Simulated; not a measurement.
# Co8Lu4B7Si, a composed functional: a self-consistent calculation at fixed positions

Program: an electronic-structure code (development build), plane waves with its own PAW datasets. The cell is a crystal's, with a point defect. It was generated, and needn't be a real material.

## Input

Lengths are in Å, energies in eV and positions fractional. Keys for the starting density, mixing and convergence are left out.

```yaml
crystal:
  lattice:
    - [-0.027775, 7.120607, -0.044358]
    - [7.157476, -0.027775, 0.023206]
    - [1.767026, 1.802645, -4.762072]
  atoms:
    - { symbol: Co, position: [0.36814, 0.129179, 0.515151] }
    - { symbol: Co, position: [0.391234, 0.614681, 0.504518] }
    - { symbol: Co, position: [0.873118, 0.124372, 0.493787] }
    - { symbol: Co, position: [0.869469, 0.619116, 0.51408] }
    - { symbol: Co, position: [0.122135, 0.38058, 0.499553] }
    - { symbol: Co, position: [0.124776, 0.882287, 0.495092] }
    - { symbol: Co, position: [0.631736, 0.375979, 0.486632] }
    - { symbol: Co, position: [0.635911, 0.873877, 0.498294] }
    - { symbol: Lu, position: [0.000798, 0.986002, 0.000807] }
    - { symbol: Lu, position: [0.987951, 0.503647, 0.991014] }
    - { symbol: Lu, position: [0.507719, 0.992459, 0.989989] }
    - { symbol: Lu, position: [0.497599, 0.502475, 0.99604] }
    - { symbol: B, position: [0.175814, 0.187501, 0.243822] }
    - { symbol: B, position: [0.193215, 0.677076, 0.262195] }
    - { symbol: B, position: [0.691153, 0.187626, 0.251086] }
    - { symbol: B, position: [0.688379, 0.687497, 0.237356] }
    - { symbol: B, position: [0.319296, 0.316803, 0.737638] }
    - { symbol: B, position: [0.313394, 0.808898, 0.749503] }
    - { symbol: Si, position: [0.815331, 0.306869, 0.757585] }
    - { symbol: B, position: [0.812191, 0.812155, 0.761606] }
kpoints:
  mp_grid: { grid: [3, 3, 4], shift: [0.0, 0.5, 0.5] }
magnetization:
  spin_polarized: false
scf:
  occupations: { method: fermi_dirac }
  lower_state_search: "off"
hamiltonian:
  pseudopotentials: { kind: paw }
  xc: { exchange: { rpbe: 0.72, pbe: 0.28 }, correlation: lda }
basis:
  ecutwfc: 420
```

## Result

- Free energy: -102350.2975 eV per cell, -5117.5149 eV per atom (its zero depends on the PAW datasets)
- Energy extrapolated to zero smearing: -102350.0998 eV per cell
- Valence electrons: 261
- k-points at the start of the run: 18
- Spin: not polarised

Electrons near each atom are the smooth valence density's integral over a sphere (radii in Å: Co 1.39, Lu 1.40, B 1.15, Si 1.40). The spheres may overlap, only waves up to 11 Å⁻¹ are summed, and the values aren't ionic charges.

| Atom | Electrons |
|---|---|
| Co 1 | 17.09 |
| Co 2 | 17.21 |
| Co 3 | 17.37 |
| Co 4 | 17.27 |
| Co 5 | 17.35 |
| Co 6 | 17.09 |
| Co 7 | 17.33 |
| Co 8 | 17.12 |
| Lu 9 | 22.93 |
| Lu 10 | 22.96 |
| Lu 11 | 22.91 |
| Lu 12 | 22.92 |
| B 13 | 2.79 |
| B 14 | 2.80 |
| B 15 | 2.90 |
| B 16 | 2.87 |
| B 17 | 2.88 |
| B 18 | 2.78 |
| Si 19 | 4.51 |
| B 20 | 2.87 |

Long-wave Fourier components of the smooth valence density, as its integral over the cell times exp(-iG·r), in electrons:

| h k l | d, Å | Re | Im |
|---|---|---|---|
| 0 1 0 | 6.713 | -1.92 | 1.98 |
| 1 0 0 | 6.641 | 0.66 | 5.69 |
| 1 -1 0 | 5.067 | 3.71 | -0.99 |
| 1 0 1 | 4.765 | 0.81 | -0.71 |
| 0 0 1 | 4.756 | -35.5 | 3.89 |
| 0 1 1 | 4.732 | 0.33 | 4.35 |
| 1 1 1 | 4.453 | -0.25 | -4.17 |
| 1 1 0 | 4.438 | 0.34 | -1.30 |
| 1 -1 1 | 3.491 | -1.58 | -2.76 |
| 1 -1 -1 | 3.445 | -4.52 | 0.41 |
| 0 1 -1 | 3.369 | 2.40 | 5.03 |
| 0 2 0 | 3.357 | 68.0 | 3.32 |
| 2 0 1 | 3.348 | 61.3 | 4.37 |
| 0 2 1 | 3.342 | 63.0 | 5.82 |

This state isn't known to be the ground state.
